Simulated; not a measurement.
# BiN2Mn2, r2SCAN: a self-consistent calculation at fixed positions

Program: an electronic-structure code (development build), plane waves with its own PAW datasets. The cell is a known structure type with other elements put in, at an estimated volume. It was generated, and needn't be a real material.

## Input

Lengths are in Å, energies in eV and positions fractional. Keys for the starting density, mixing and convergence are left out.

```yaml
crystal:
  lattice:
    - [0.0, 3.568626, 0.0]
    - [3.568626, 0.0, 0.0]
    - [1.784313, 1.784313, -5.963764]
  atoms:
    - { symbol: Bi, position: [0.0, 0.0, 0.0] }
    - { symbol: "N", position: [0.25, 0.75, 0.5] }
    - { symbol: "N", position: [0.75, 0.25, 0.5] }
    - { symbol: Mn, position: [0.344, 0.344, 0.312] }
    - { symbol: Mn, position: [0.656, 0.656, 0.688] }
kpoints:
  mp_grid: { grid: [5, 5, 3], shift: [0.0, 0.0, 0.0] }
magnetization:
  spin_polarized: false
scf:
  occupations: { method: fermi_dirac }
  lower_state_search: "off"
hamiltonian:
  pseudopotentials: { kind: paw }
  xc: r2scan
basis:
  ecutwfc: 500
```

## Result

- Free energy: -20983.7752 eV per cell, -4196.7550 eV per atom (its zero depends on the PAW datasets)
- Energy extrapolated to zero smearing: -20983.6492 eV per cell
- Valence electrons: 55
- k-points at the start of the run: 24
- Spin: not polarised

Electrons near each atom are the smooth valence density's integral over a sphere (radii in Å: Bi 1.40, N 1.02, Mn 1.40). The spheres may overlap, only waves up to 11 Å⁻¹ are summed, and the values aren't ionic charges.

| Atom | Electrons |
|---|---|
| Bi 1 | 12.81 |
| N 2 | 4.65 |
| N 3 | 4.65 |
| Mn 4 | 14.49 |
| Mn 5 | 14.49 |

Long-wave Fourier components of the smooth valence density, as its integral over the cell times exp(-iG·r), in electrons:

| h k l | d, Å | Re | Im |
|---|---|---|---|
| 0 0 1 | 5.964 | -6.91 | 0.00 |
| 0 1 0 | 3.419 | -3.41 | 0.00 |
| 0 1 1 | 3.419 | -3.41 | 0.00 |
| 1 0 0 | 3.419 | -3.41 | 0.00 |
| 1 0 1 | 3.419 | -3.41 | 0.00 |
| 0 0 2 | 2.982 | -0.05 | 0.00 |
| 0 1 2 | 2.656 | 25.5 | 0.00 |
| 0 1 -1 | 2.656 | 25.5 | 0.00 |
| 1 0 2 | 2.656 | 25.5 | 0.00 |
| 1 0 -1 | 2.656 | 25.5 | 0.00 |
| 1 1 1 | 2.523 | 19.1 | 0.00 |
| 1 -1 0 | 2.523 | 19.1 | 0.00 |
| 1 1 0 | 2.324 | 4.18 | 0.00 |
| 1 1 2 | 2.324 | 4.18 | 0.00 |

This state isn't known to be the ground state.
